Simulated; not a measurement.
# Pr4O4Te2, PBE: a self-consistent calculation at fixed positions

Program: an electronic-structure code (development build), plane waves with its own PAW datasets. The cell is strained, with displaced atoms. It was generated, and needn't be a real material.

## Input

Lengths are in Å, energies in eV and positions fractional. Keys for the starting density, mixing and convergence are left out.

```yaml
crystal:
  lattice:
    - [0.007021, 8.231375, -0.000582]
    - [4.148463, 0.003511, -0.065666]
    - [2.180066, 2.060061, -6.620254]
  atoms:
    - { symbol: Pr, position: [0.2122, 0.442446, 0.273103] }
    - { symbol: Pr, position: [0.681583, 0.353162, 0.302015] }
    - { symbol: Pr, position: [0.335911, 0.660749, 0.66216] }
    - { symbol: Pr, position: [0.827843, 0.682111, 0.658976] }
    - { symbol: O, position: [0.146846, 0.793383, 0.469507] }
    - { symbol: O, position: [0.639653, 0.75689, 0.449431] }
    - { symbol: O, position: [0.408973, 0.304056, 0.506067] }
    - { symbol: O, position: [0.875324, 0.214836, 0.508273] }
    - { symbol: Te, position: [0.997936, 0.008087, 0.997919] }
    - { symbol: Te, position: [0.494233, 0.036006, 0.007323] }
kpoints:
  mp_grid: { grid: [3, 5, 3], shift: [0.0, 0.5, 0.0] }
magnetization:
  spin_polarized: false
scf:
  occupations: { method: fermi_dirac }
  lower_state_search: "off"
hamiltonian:
  pseudopotentials: { kind: paw }
  xc: pbe
basis:
  ecutwfc: 420
```

## Result

- Free energy: -43983.0428 eV per cell, -4398.3043 eV per atom (its zero depends on the PAW datasets)
- Energy extrapolated to zero smearing: -43982.1012 eV per cell
- Valence electrons: 108
- k-points at the start of the run: 23
- Spin: not polarised

Electrons near each atom are the smooth valence density's integral over a sphere (radii in Å: Pr 1.40, O 0.95, Te 1.40). The spheres may overlap, only waves up to 11 Å⁻¹ are summed, and the values aren't ionic charges.

| Atom | Electrons |
|---|---|
| Pr 1 | 10.37 |
| Pr 2 | 10.50 |
| Pr 3 | 10.50 |
| Pr 4 | 10.47 |
| O 5 | 5.63 |
| O 6 | 5.68 |
| O 7 | 5.70 |
| O 8 | 5.66 |
| Te 9 | 14.14 |
| Te 10 | 14.19 |

Long-wave Fourier components of the smooth valence density, as its integral over the cell times exp(-iG·r), in electrons:

| h k l | d, Å | Re | Im |
|---|---|---|---|
| 1 0 0 | 7.856 | -3.46 | 0.03 |
| 0 0 1 | 6.585 | -10.4 | -5.44 |
| 1 0 1 | 6.005 | 1.30 | -0.24 |
| 1 0 -1 | 4.437 | 2.36 | -4.68 |
| 0 1 1 | 3.992 | 11.4 | -3.31 |
| 2 0 1 | 3.928 | 7.05 | 1.48 |
| 2 0 0 | 3.928 | 3.23 | 4.77 |
| 0 1 0 | 3.920 | 4.92 | 1.66 |
| 1 1 1 | 3.684 | -1.92 | -1.49 |
| 1 -1 0 | 3.651 | 0.95 | -0.11 |
| 1 -1 -1 | 3.445 | -1.62 | -4.92 |
| 1 0 2 | 3.422 | -1.69 | 0.90 |
| 1 1 0 | 3.380 | 6.63 | 7.09 |
| 0 0 2 | 3.292 | 21.6 | -2.74 |

This state isn't known to be the ground state.
